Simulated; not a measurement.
# Pd3F9, a composed functional: a self-consistent calculation at fixed positions

Program: an electronic-structure code (development build), plane waves with its own PAW datasets. The cell is strained, with displaced atoms. It was generated, and needn't be a real material.

## Input

Lengths are in Å, energies in eV and positions fractional. Keys for the starting density, mixing and convergence are left out.

```yaml
crystal:
  lattice:
    - [4.9578, -0.000687, -0.002442]
    - [-2.479495, 4.291584, 0.004146]
    - [-0.003424, 0.004736, 6.946173]
  atoms:
    - { symbol: Pd, position: [0.967308, 0.978333, 0.991328] }
    - { symbol: Pd, position: [0.354501, 0.667798, 0.663152] }
    - { symbol: Pd, position: [0.663503, 0.329765, 0.351726] }
    - { symbol: F, position: [0.679502, 0.658054, 0.504886] }
    - { symbol: F, position: [0.301875, 0.974928, 0.490571] }
    - { symbol: F, position: [0.000305, 0.341815, 0.510211] }
    - { symbol: F, position: [0.140941, 0.848009, 0.179295] }
    - { symbol: F, position: [0.178933, 0.356478, 0.180659] }
    - { symbol: F, position: [0.621247, 0.837674, 0.169465] }
    - { symbol: F, position: [0.841607, 0.179633, 0.8243] }
    - { symbol: F, position: [0.364762, 0.171848, 0.82915] }
    - { symbol: F, position: [0.813926, 0.646546, 0.831232] }
kpoints:
  mp_grid: { grid: [4, 4, 3], shift: [0.0, 0.0, 0.0] }
magnetization:
  spin_polarized: false
scf:
  occupations: { method: gaussian, width: 0.0213 }
  lower_state_search: "off"
hamiltonian:
  pseudopotentials: { kind: paw }
  xc: { exchange: r2scan, correlation: pbe }
basis:
  ecutwfc: 500
```

## Result

- Free energy: -28229.4464 eV per cell, -2352.4539 eV per atom (its zero depends on the PAW datasets)
- Energy extrapolated to zero smearing: -28229.4450 eV per cell
- Valence electrons: 117
- k-points at the start of the run: 26
- Spin: not polarised

Electrons near each atom are the smooth valence density's integral over a sphere (radii in Å: Pd 1.40, F 0.96). The spheres may overlap, only waves up to 11 Å⁻¹ are summed, and the values aren't ionic charges.

| Atom | Electrons |
|---|---|
| Pd 1 | 18.23 |
| Pd 2 | 16.96 |
| Pd 3 | 17.04 |
| F 4 | 6.74 |
| F 5 | 6.67 |
| F 6 | 6.71 |
| F 7 | 6.74 |
| F 8 | 6.65 |
| F 9 | 6.68 |
| F 10 | 6.76 |
| F 11 | 6.65 |
| F 12 | 6.76 |

Long-wave Fourier components of the smooth valence density, as the integral over the cell of the density times exp(-iG·r), in electrons:

| h k l | d, Å | Re | Im |
|---|---|---|---|
| 0 0 1 | 6.946 | -3.50 | 1.67 |
| 1 -1 0 | 4.293 | 5.74 | 0.44 |
| 1 0 0 | 4.293 | 3.27 | 3.47 |
| 0 1 0 | 4.291 | 4.38 | 2.04 |
| 1 -1 -1 | 3.655 | 31.6 | 0.81 |
| 0 1 1 | 3.653 | 13.8 | 0.42 |
| 1 0 -1 | 3.652 | 14.2 | 2.96 |
| 1 0 1 | 3.651 | 26.8 | 1.29 |
| 1 -1 1 | 3.650 | 11.2 | 3.46 |
| 0 1 -1 | 3.648 | 31.2 | 2.96 |
| 0 0 2 | 3.473 | 0.14 | 2.37 |
| 1 -1 -2 | 2.702 | -15.0 | -1.68 |
| 0 1 2 | 2.701 | 35.6 | 2.41 |
| 1 0 -2 | 2.700 | 36.8 | 2.90 |

This state isn't known to be the ground state.
